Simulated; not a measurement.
# F7Pb14, a composed functional: a self-consistent calculation at fixed positions

Program: an electronic-structure code (development build), plane waves with its own PAW datasets. The cell is a slab in vacuum. It was generated, and needn't be a real material.

## Input

Lengths are in Å, energies in eV and positions fractional. Keys for the starting density, mixing and convergence are left out.

```yaml
crystal:
  lattice:
    - [3.495085, 0.0, 0.0]
    - [0.253149, -3.48438, 0.0]
    - [0.0, 0.0, 54.309395]
  atoms:
    - { symbol: F, position: [0.273789, 0.648818, 0.058677] }
    - { symbol: F, position: [0.785384, 0.115333, 0.169387] }
    - { symbol: F, position: [0.348514, 0.448749, 0.286792] }
    - { symbol: F, position: [0.918641, 0.843812, 0.400415] }
    - { symbol: F, position: [0.432784, 0.235381, 0.514642] }
    - { symbol: F, position: [0.971703, 0.656557, 0.628155] }
    - { symbol: F, position: [0.518191, 0.020666, 0.742268] }
    - { symbol: Pb, position: [0.815214, 0.146158, 0.094944] }
    - { symbol: Pb, position: [0.314228, 0.491779, 0.207094] }
    - { symbol: Pb, position: [0.843384, 0.926473, 0.323764] }
    - { symbol: Pb, position: [0.4002, 0.304058, 0.436461] }
    - { symbol: Pb, position: [0.934499, 0.693367, 0.549848] }
    - { symbol: Pb, position: [0.482675, 0.107158, 0.667016] }
    - { symbol: Pb, position: [0.020646, 0.468737, 0.77702] }
    - { symbol: Pb, position: [0.787203, 0.235403, 0.019671] }
    - { symbol: Pb, position: [0.316004, 0.644266, 0.134582] }
    - { symbol: Pb, position: [0.831009, 0.967675, 0.244449] }
    - { symbol: Pb, position: [0.33458, 0.411529, 0.361673] }
    - { symbol: Pb, position: [0.90945, 0.743654, 0.473401] }
    - { symbol: Pb, position: [0.471017, 0.160318, 0.588266] }
    - { symbol: Pb, position: [0.99946, 0.591291, 0.703823] }
kpoints:
  mp_grid: { grid: [5, 5, 1], shift: [0.5, 0.5, 0.0] }
magnetization:
  spin_polarized: false
scf:
  occupations: { method: methfessel_paxton, width: 0.0352 }
  lower_state_search: "off"
hamiltonian:
  pseudopotentials: { kind: paw }
  xc: { exchange: rpbe, correlation: none }
basis:
  ecutwfc: 420
```

## Result

- Free energy: -170588.3978 eV per cell, -8123.2570 eV per atom (its zero depends on the PAW datasets)
- Energy extrapolated to zero smearing: -170588.3970 eV per cell
- Valence electrons: 245
- k-points at the start of the run: 13
- Spin: not polarised

Electrons near each atom are the smooth valence density's integral over a sphere (radii in Å: F 0.96, Pb 1.40). The spheres may overlap, only waves up to 11 Å⁻¹ are summed, and the values aren't ionic charges.

| Atom | Electrons |
|---|---|
| F 1 | 6.59 |
| F 2 | 6.61 |
| F 3 | 6.59 |
| F 4 | 6.60 |
| F 5 | 6.59 |
| F 6 | 6.59 |
| F 7 | 6.60 |
| Pb 8 | 11.92 |
| Pb 9 | 11.95 |
| Pb 10 | 11.92 |
| Pb 11 | 11.95 |
| Pb 12 | 11.92 |
| Pb 13 | 11.95 |
| Pb 14 | 11.79 |
| Pb 15 | 11.80 |
| Pb 16 | 11.92 |
| Pb 17 | 11.95 |
| Pb 18 | 11.94 |
| Pb 19 | 11.96 |
| Pb 20 | 11.93 |
| Pb 21 | 11.97 |

Long-wave Fourier components of the smooth valence density, as its integral over the cell times exp(-iG·r), in electrons:

| h k l | d, Å | Re | Im |
|---|---|---|---|
| 0 0 1 | 54.309 | -46.3 | -34.3 |
| 0 0 2 | 27.155 | -13.9 | -44.2 |
| 0 0 3 | 18.103 | 8.38 | -30.6 |
| 0 0 4 | 13.577 | 10.3 | -4.82 |
| 0 0 5 | 10.862 | -0.14 | 2.92 |
| 0 0 6 | 9.052 | -6.24 | -7.78 |
| 0 0 7 | 7.758 | -0.84 | -8.53 |
| 0 0 8 | 6.789 | -4.52 | 3.13 |
| 0 0 9 | 6.034 | 34.9 | -18.0 |
| 0 0 10 | 5.431 | -4.31 | -0.72 |
| 0 0 11 | 4.937 | -9.73 | -6.04 |
| 0 0 12 | 4.526 | -2.66 | -13.7 |
| 0 0 13 | 4.178 | 11.3 | -8.05 |
| 0 0 14 | 3.879 | 4.19 | -5.02 |

This state isn't known to be the ground state.
